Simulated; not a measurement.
# Ta3B5Mg3N3, PBE: a self-consistent calculation at fixed positions

Program: an electronic-structure code (development build), plane waves with its own PAW datasets. The cell is a stack of two films. It was generated, and needn't be a real material.

## Input

Lengths are in Å, energies in eV and positions fractional. Keys for the starting density, mixing and convergence are left out.

```yaml
crystal:
  lattice:
    - [3.197913, -0.055143, -0.05594]
    - [0.056197, -3.198884, -0.056876]
    - [-0.278079, 0.277431, 16.015053]
  atoms:
    - { symbol: Ta, position: [0.828591, 0.091033, 0.231203] }
    - { symbol: B, position: [0.85179, 0.591059, 0.115978] }
    - { symbol: B, position: [0.834026, 0.573166, 0.348346] }
    - { symbol: Ta, position: [0.360248, 0.095187, 0.396946] }
    - { symbol: Ta, position: [0.36022, 0.112472, 0.066049] }
    - { symbol: B, position: [0.356677, 0.601696, 0.180882] }
    - { symbol: B, position: [0.375547, 0.588236, 0.281157] }
    - { symbol: Mg, position: [0.155203, 0.777581, 0.770598] }
    - { symbol: Mg, position: [0.686322, 0.261953, 0.900983] }
    - { symbol: Mg, position: [0.666461, 0.258538, 0.647325] }
    - { symbol: "N", position: [0.656727, 0.258492, 0.777104] }
    - { symbol: "N", position: [0.16125, 0.762705, 0.934321] }
    - { symbol: "N", position: [0.15158, 0.772711, 0.618985] }
    - { symbol: B, position: [0.163768, 0.77409, 0.533495] }
kpoints:
  mp_grid: { grid: [6, 6, 2], shift: [0.0, 0.0, 0.0] }
magnetization:
  spin_polarized: false
scf:
  occupations: { method: fermi_dirac }
  lower_state_search: "off"
hamiltonian:
  pseudopotentials: { kind: paw }
  xc: pbe
basis:
  ecutwfc: 420
```

## Result

- Free energy: -37505.0678 eV per cell, -2678.9334 eV per atom (its zero depends on the PAW datasets)
- Energy extrapolated to zero smearing: -37504.9804 eV per cell
- Valence electrons: 99
- k-points at the start of the run: 40
- Spin: not polarised

Electrons near each atom are the smooth valence density's integral over a sphere (radii in Å: Ta 1.40, B 1.15, Mg 1.40, N 1.02). The spheres may overlap, only waves up to 11 Å⁻¹ are summed, and the values aren't ionic charges.

| Atom | Electrons |
|---|---|
| Ta 1 | 11.67 |
| B 2 | 3.17 |
| B 3 | 3.15 |
| Ta 4 | 11.23 |
| Ta 5 | 11.23 |
| B 6 | 3.52 |
| B 7 | 3.52 |
| Mg 8 | 9.23 |
| Mg 9 | 9.41 |
| Mg 10 | 9.25 |
| N 11 | 4.86 |
| N 12 | 4.63 |
| N 13 | 5.11 |
| B 14 | 3.23 |

Long-wave Fourier components of the smooth valence density, as its integral over the cell times exp(-iG·r), in electrons:

| h k l | d, Å | Re | Im |
|---|---|---|---|
| 0 0 1 | 16.001 | 6.37 | -0.94 |
| 0 0 2 | 8.000 | -12.3 | 0.36 |
| 0 0 3 | 5.333 | 5.76 | -1.23 |
| 0 0 4 | 4.000 | -8.87 | 3.39 |
| 0 0 5 | 3.200 | 7.05 | -5.37 |
| 0 1 0 | 3.196 | 13.0 | -11.5 |
| 1 0 0 | 3.195 | -5.63 | -1.39 |
| 0 1 -1 | 3.155 | 2.89 | 3.18 |
| 1 0 -1 | 3.154 | 1.48 | 0.29 |
| 0 1 1 | 3.114 | -2.72 | -8.99 |
| 1 0 1 | 3.113 | -2.53 | 3.67 |
| 0 1 -2 | 3.004 | 0.02 | -1.86 |
| 1 0 -2 | 3.002 | -6.38 | -7.64 |
| 0 1 2 | 2.934 | 1.51 | -1.24 |

This state isn't known to be the ground state.
